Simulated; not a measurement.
# F6CoSn, r2SCAN: a self-consistent calculation at fixed positions

Program: an electronic-structure code (development build), plane waves with its own PAW datasets. The cell is strained, with displaced atoms. It was generated, and needn't be a real material.

## Input

Lengths are in Å, energies in eV and positions fractional. Keys for the starting density, mixing and convergence are left out.

```yaml
crystal:
  lattice:
    - [5.089741, 0.101428, -0.062059]
    - [-2.457031, 4.637038, 0.089016]
    - [-0.11387, -3.065489, 4.719183]
  atoms:
    - { symbol: F, position: [0.408697, 0.204208, 0.234043] }
    - { symbol: F, position: [0.022444, 0.447255, 0.252358] }
    - { symbol: F, position: [0.808188, 0.821717, 0.250779] }
    - { symbol: F, position: [0.594786, 0.791067, 0.786733] }
    - { symbol: F, position: [0.979206, 0.566623, 0.749268] }
    - { symbol: F, position: [0.200739, 0.201633, 0.76368] }
    - { symbol: Co, position: [0.499612, 0.028503, 0.504972] }
    - { symbol: Sn, position: [0.00498, 0.002268, 0.00101] }
kpoints:
  mp_grid: { grid: [4, 5, 4], shift: [0.0, 0.5, 0.0] }
magnetization:
  spin_polarized: false
scf:
  occupations: { method: fermi_dirac }
  lower_state_search: "off"
hamiltonian:
  pseudopotentials: { kind: paw }
  xc: r2scan
basis:
  ecutwfc: 500
```

## Result

- Free energy: -16026.2318 eV per cell, -2003.2790 eV per atom (its zero depends on the PAW datasets)
- Energy extrapolated to zero smearing: -16026.1207 eV per cell
- Valence electrons: 73
- k-points at the start of the run: 42
- Spin: not polarised

Electrons near each atom are the smooth valence density's integral over a sphere (radii in Å: F 0.96, Co 1.39, Sn 1.40). The spheres may overlap, only waves up to 11 Å⁻¹ are summed, and the values aren't ionic charges.

| Atom | Electrons |
|---|---|
| F 1 | 6.75 |
| F 2 | 6.68 |
| F 3 | 6.68 |
| F 4 | 6.76 |
| F 5 | 6.70 |
| F 6 | 6.68 |
| Co 7 | 15.41 |
| Sn 8 | 12.80 |

Long-wave Fourier components of the smooth valence density, as the integral over the cell of the density times exp(-iG·r), in electrons:

| h k l | d, Å | Re | Im |
|---|---|---|---|
| 0 0 1 | 4.756 | -1.44 | 0.20 |
| 0 1 -1 | 4.417 | 1.82 | 3.17 |
| 1 0 0 | 4.319 | 2.14 | -0.39 |
| 1 -1 0 | 4.243 | 1.60 | -2.63 |
| 0 1 0 | 3.962 | 19.4 | -2.34 |
| 1 0 -1 | 3.849 | 18.1 | 0.33 |
| 1 -1 1 | 3.689 | 18.8 | 3.00 |
| 1 -1 -1 | 2.816 | 24.7 | 2.65 |
| 0 1 -2 | 2.803 | 25.1 | -1.74 |
| 1 0 1 | 2.793 | 20.8 | -0.79 |
| 1 1 -1 | 2.709 | 6.56 | -2.26 |
| 1 -2 1 | 2.616 | 3.24 | 2.22 |
| 2 -1 0 | 2.543 | 5.43 | 1.84 |
| 0 1 1 | 2.465 | -7.37 | 1.73 |

This state isn't known to be the ground state. Spin polarisation was switched off, and a magnetic state may lie much lower.
